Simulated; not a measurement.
# Mn4, PBE with spin-orbit coupling: a self-consistent calculation at fixed positions

Program: an electronic-structure code (development build), plane waves with its own PAW datasets. The cell is strained, with displaced atoms. It was generated, and needn't be a real material.

## Input

Lengths are in Å, energies in eV and positions fractional. Keys for the starting density, mixing and convergence are left out.

```yaml
crystal:
  lattice:
    - [0.028563, 3.111469, 3.058182]
    - [4.746329, -1.542168, 1.558369]
    - [1.571751, 1.555192, -1.514267]
  atoms:
    - { symbol: Mn, position: [0.999255, 0.963304, 0.994814], spin: 4.5, spin_axis: [0.58649, 0.58031, -0.56504] }
    - { symbol: Mn, position: [0.035225, 0.521297, 0.48218], spin: 4.5, spin_axis: [0.58649, 0.58031, -0.56504] }
    - { symbol: Mn, position: [0.508845, 0.244236, 0.231868], spin: 4.5, spin_axis: [0.58649, 0.58031, -0.56504] }
    - { symbol: Mn, position: [0.488752, 0.754175, 0.756817], spin: 4.5, spin_axis: [0.58649, 0.58031, -0.56504] }
kpoints:
  mp_grid: { grid: [4, 4, 7], shift: [0.5, 0.0, 0.5] }
magnetization:
  noncollinear: true
  spin_orbit: true
scf:
  occupations: { method: fermi_dirac, width: 0.0265 }
hamiltonian:
  pseudopotentials: { kind: paw_fr }
  xc: pbe
basis:
  ecutwfc: 420
```

## Result

- Free energy: -15594.2534 eV per cell, -3898.5633 eV per atom (its zero depends on the PAW datasets)
- Energy extrapolated to zero smearing: -15594.2482 eV per cell
- Valence electrons: 60
- k-points at the start of the run: 112
- Spin: spinor wavefunctions
- Total spin moment of the cell: about (0.0, 0.4, 0.1) μB

Electrons near each atom are the smooth valence density's integral over a sphere (radii in Å: Mn 1.40). The spheres may overlap, only waves up to 11 Å⁻¹ are summed, and the values aren't ionic charges. The spin moments are the program's own, under a smooth weight round each atom that overlaps its neighbours', so an atom can show some of a neighbour's spin and they needn't add up to the total.

| Atom | Electrons | Spin moment (x, y, z), μB |
|---|---|---|
| Mn 1 | 14.40 | 1.14, -2.40, 0.35 |
| Mn 2 | 14.37 | -1.36, -1.38, -2.04 |
| Mn 3 | 14.23 | 0.75, 1.62, 2.51 |
| Mn 4 | 14.42 | -0.56, 2.48, -0.70 |

Long-wave Fourier components of the smooth valence density, as its integral over the cell times exp(-iG·r), in electrons:

| h k l | d, Å | Re | Im |
|---|---|---|---|
| 0 1 0 | 5.130 | 0.59 | 4.76 |
| 1 0 0 | 4.362 | -0.25 | -2.87 |
| 1 1 0 | 3.324 | 1.10 | 6.44 |
| 1 -1 0 | 3.322 | -2.33 | -1.51 |
| 0 0 1 | 2.629 | 1.54 | -0.70 |
| 0 2 0 | 2.565 | -1.29 | 1.50 |
| 0 1 1 | 2.547 | -0.19 | 1.48 |
| 1 0 1 | 2.273 | -0.21 | 1.22 |
| 1 0 -1 | 2.231 | -1.89 | 2.55 |
| 1 1 1 | 2.220 | 32.4 | 0.99 |
| 1 2 0 | 2.211 | 31.0 | 0.12 |
| 1 -2 0 | 2.211 | 31.8 | -3.27 |
| 2 0 0 | 2.181 | 31.6 | -3.16 |
| 1 -1 -1 | 2.180 | 31.7 | -4.20 |

This state isn't known to be the ground state.
